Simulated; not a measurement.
# Rh6Ce2, a composed functional: a self-consistent calculation at fixed positions

Program: an electronic-structure code (development build), plane waves with its own PAW datasets. The cell is strained, with displaced atoms. It was generated, and needn't be a real material.

## Input

Lengths are in Å, energies in eV and positions fractional. Keys for the starting density, mixing and convergence are left out.

```yaml
crystal:
  lattice:
    - [4.069996, -0.039926, -4.04501]
    - [-0.055013, 4.04759, -0.015087]
    - [4.067456, -0.0701, 4.04247]
  atoms:
    - { symbol: Rh, position: [0.245356, 0.508698, 0.739487] }
    - { symbol: Rh, position: [0.745994, 0.503784, 0.275006] }
    - { symbol: Rh, position: [0.016458, 0.017527, 0.508194] }
    - { symbol: Rh, position: [0.506846, 0.014671, 0.994194] }
    - { symbol: Rh, position: [0.242939, 0.497376, 0.238476] }
    - { symbol: Rh, position: [0.747989, 0.523636, 0.755857] }
    - { symbol: Ce, position: [0.998671, 0.989458, 0.992365] }
    - { symbol: Ce, position: [0.510295, 0.010617, 0.511117] }
kpoints:
  mp_grid: { grid: [3, 5, 3], shift: [0.5, 0.5, 0.5] }
magnetization:
  spin_polarized: false
scf:
  occupations: { method: fermi_dirac }
  lower_state_search: "off"
hamiltonian:
  pseudopotentials: { kind: paw }
  xc: { exchange: { pbe: 0.72, rpbe: 0.28 }, correlation: pbesol }
basis:
  ecutwfc: 420
```

## Result

- Free energy: -51664.0678 eV per cell, -6458.0085 eV per atom (its zero depends on the PAW datasets)
- Energy extrapolated to zero smearing: -51663.9219 eV per cell
- Valence electrons: 126
- k-points at the start of the run: 23
- Spin: not polarised

Electrons near each atom are the smooth valence density's integral over a sphere (radii in Å: Rh 1.40, Ce 1.40). The spheres may overlap, only waves up to 11 Å⁻¹ are summed, and the values aren't ionic charges.

| Atom | Electrons |
|---|---|
| Rh 1 | 16.35 |
| Rh 2 | 16.31 |
| Rh 3 | 16.35 |
| Rh 4 | 16.31 |
| Rh 5 | 16.28 |
| Rh 6 | 16.38 |
| Ce 7 | 9.69 |
| Ce 8 | 9.71 |

Long-wave Fourier components of the smooth valence density, as its integral over the cell times exp(-iG·r), in electrons:

| h k l | d, Å | Re | Im |
|---|---|---|---|
| 1 0 0 | 5.738 | 0.48 | -0.22 |
| 0 0 1 | 5.733 | -1.66 | 2.55 |
| 1 0 1 | 4.068 | -12.3 | -0.13 |
| 0 1 0 | 4.046 | -12.3 | 0.11 |
| 1 0 -1 | 4.044 | -12.0 | -0.14 |
| 0 1 -1 | 3.345 | 3.53 | -0.79 |
| 1 -1 0 | 3.329 | 1.15 | -0.70 |
| 1 1 0 | 3.285 | -2.08 | 0.28 |
| 0 1 1 | 3.269 | -0.81 | 2.52 |
| 1 -1 1 | 2.908 | -12.2 | 1.15 |
| 1 1 -1 | 2.871 | -12.1 | 5.14 |
| 2 0 0 | 2.869 | -12.4 | -5.81 |
| 0 0 2 | 2.867 | -11.6 | 0.61 |
| 1 -1 -1 | 2.850 | -12.2 | -0.14 |

This state isn't known to be the ground state.
